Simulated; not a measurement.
# Tb4Ir4Si4, r2SCAN: a self-consistent calculation at fixed positions

Program: an electronic-structure code (development build), plane waves with its own PAW datasets. The cell is strained, with displaced atoms. It was generated, and needn't be a real material.

## Input

Lengths are in Å, energies in eV and positions fractional. Keys for the starting density, mixing and convergence are left out.

```yaml
crystal:
  lattice:
    - [6.900233, -0.038408, 0.077673]
    - [-0.023565, 4.149871, -0.011135]
    - [0.084062, -0.019642, 7.325706]
  atoms:
    - { symbol: Tb, position: [0.004037, 0.252055, 0.682984] }
    - { symbol: Tb, position: [0.501149, 0.753835, 0.199172] }
    - { symbol: Tb, position: [0.498358, 0.246807, 0.816107] }
    - { symbol: Tb, position: [0.988456, 0.775938, 0.299581] }
    - { symbol: Ir, position: [0.160629, 0.231623, 0.052406] }
    - { symbol: Ir, position: [0.353236, 0.758085, 0.574016] }
    - { symbol: Ir, position: [0.635826, 0.242266, 0.417324] }
    - { symbol: Ir, position: [0.848993, 0.761915, 0.92175] }
    - { symbol: Si, position: [0.271841, 0.245205, 0.319276] }
    - { symbol: Si, position: [0.244523, 0.715059, 0.849312] }
    - { symbol: Si, position: [0.758057, 0.230318, 0.168847] }
    - { symbol: Si, position: [0.752675, 0.741262, 0.675879] }
kpoints:
  mp_grid: { grid: [3, 4, 3], shift: [0.5, 0.5, 0.5] }
magnetization:
  spin_polarized: false
scf:
  occupations: { method: fermi_dirac }
  lower_state_search: standard
hamiltonian:
  pseudopotentials: { kind: paw }
  xc: r2scan
basis:
  ecutwfc: 500
```

## Result

- Free energy: -90161.5087 eV per cell, -7513.4591 eV per atom (its zero depends on the PAW datasets)
- Energy extrapolated to zero smearing: -90161.3154 eV per cell
- Valence electrons: 160
- k-points at the start of the run: 18
- Spin: not polarised

Electrons near each atom are the smooth valence density's integral over a sphere (radii in Å: Tb 1.40, Ir 1.40, Si 1.40). The spheres may overlap, only waves up to 11 Å⁻¹ are summed, and the values aren't ionic charges.

| Atom | Electrons |
|---|---|
| Tb 1 | 17.02 |
| Tb 2 | 17.14 |
| Tb 3 | 17.05 |
| Tb 4 | 17.01 |
| Ir 5 | 16.31 |
| Ir 6 | 16.19 |
| Ir 7 | 16.40 |
| Ir 8 | 16.43 |
| Si 9 | 4.06 |
| Si 10 | 4.08 |
| Si 11 | 4.47 |
| Si 12 | 4.62 |

Long-wave Fourier components of the smooth valence density, as the integral over the cell of the density times exp(-iG·r), in electrons:

| h k l | d, Å | Re | Im |
|---|---|---|---|
| 0 0 1 | 7.324 | 1.72 | 0.07 |
| 1 0 0 | 6.899 | -2.43 | -0.41 |
| 1 0 1 | 5.080 | 10.3 | 1.62 |
| 1 0 -1 | 4.966 | 5.29 | -3.41 |
| 0 1 0 | 4.150 | 6.23 | -0.14 |
| 0 0 2 | 3.662 | -14.3 | 3.16 |
| 0 1 -1 | 3.619 | -22.2 | 2.25 |
| 0 1 1 | 3.602 | 23.2 | -3.68 |
| 1 -1 0 | 3.574 | 4.61 | -1.12 |
| 1 1 0 | 3.538 | -0.88 | 1.36 |
| 2 0 0 | 3.449 | 31.5 | 2.06 |
| 1 0 2 | 3.265 | -22.5 | -7.33 |
| 1 -1 1 | 3.232 | 27.3 | -3.19 |
| 1 0 -2 | 3.205 | 23.5 | -1.00 |

This state isn't known to be the ground state. Spin polarisation was switched off, and a magnetic state may lie much lower.
